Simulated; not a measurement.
# O3VLu, r2SCAN: a self-consistent calculation at fixed positions

Program: an electronic-structure code (development build), plane waves with its own PAW datasets. The cell is a known structure type with other elements put in, at an estimated volume. It was generated, and needn't be a real material.

## Input

Lengths are in Å, energies in eV and positions fractional. Keys for the starting density, mixing and convergence are left out.

```yaml
crystal:
  lattice:
    - [3.779618, 0.0, 0.0]
    - [0.0, 3.779618, 0.0]
    - [0.0, 0.0, 3.779618]
  atoms:
    - { symbol: O, position: [0.5, 0.5, 0.0] }
    - { symbol: O, position: [0.0, 0.5, 0.5] }
    - { symbol: O, position: [0.5, 0.0, 0.5] }
    - { symbol: V, position: [0.5, 0.5, 0.5] }
    - { symbol: Lu, position: [0.0, 0.0, 0.0] }
kpoints:
  mp_grid: { grid: [5, 5, 5], shift: [0.0, 0.0, 0.0] }
magnetization:
  spin_polarized: false
scf:
  occupations: { method: fermi_dirac }
  lower_state_search: "off"
hamiltonian:
  pseudopotentials: { kind: paw }
  xc: r2scan
basis:
  ecutwfc: 500
```

## Result

- Free energy: -19372.6596 eV per cell, -3874.5319 eV per atom (its zero depends on the PAW datasets)
- Energy extrapolated to zero smearing: -19372.6328 eV per cell
- Valence electrons: 56
- k-points at the start of the run: 10
- Spin: not polarised

Electrons near each atom are the smooth valence density's integral over a sphere (radii in Å: O 0.95, V 1.40, Lu 1.40). The spheres may overlap, only waves up to 11 Å⁻¹ are summed, and the values aren't ionic charges.

| Atom | Electrons |
|---|---|
| O 1 | 5.81 |
| O 2 | 5.81 |
| O 3 | 5.81 |
| V 4 | 14.01 |
| Lu 5 | 22.59 |

Long-wave Fourier components of the smooth valence density, as its integral over the cell times exp(-iG·r), in electrons:

| h k l | d, Å | Re | Im |
|---|---|---|---|
| 0 0 1 | 3.780 | 4.53 | 0.00 |
| 0 1 0 | 3.780 | 4.53 | 0.00 |
| 1 0 0 | 3.780 | 4.53 | 0.00 |
| 0 1 1 | 2.673 | 19.4 | 0.00 |
| 0 1 -1 | 2.673 | 19.4 | 0.00 |
| 1 0 1 | 2.673 | 19.4 | 0.00 |
| 1 0 -1 | 2.673 | 19.4 | 0.00 |
| 1 1 0 | 2.673 | 19.4 | 0.00 |
| 1 -1 0 | 2.673 | 19.4 | 0.00 |
| 1 1 1 | 2.182 | 17.6 | 0.00 |
| 1 1 -1 | 2.182 | 17.6 | 0.00 |
| 1 -1 1 | 2.182 | 17.6 | 0.00 |
| 1 -1 -1 | 2.182 | 17.6 | 0.00 |
| 0 0 2 | 1.890 | 25.5 | 0.00 |

This state isn't known to be the ground state.
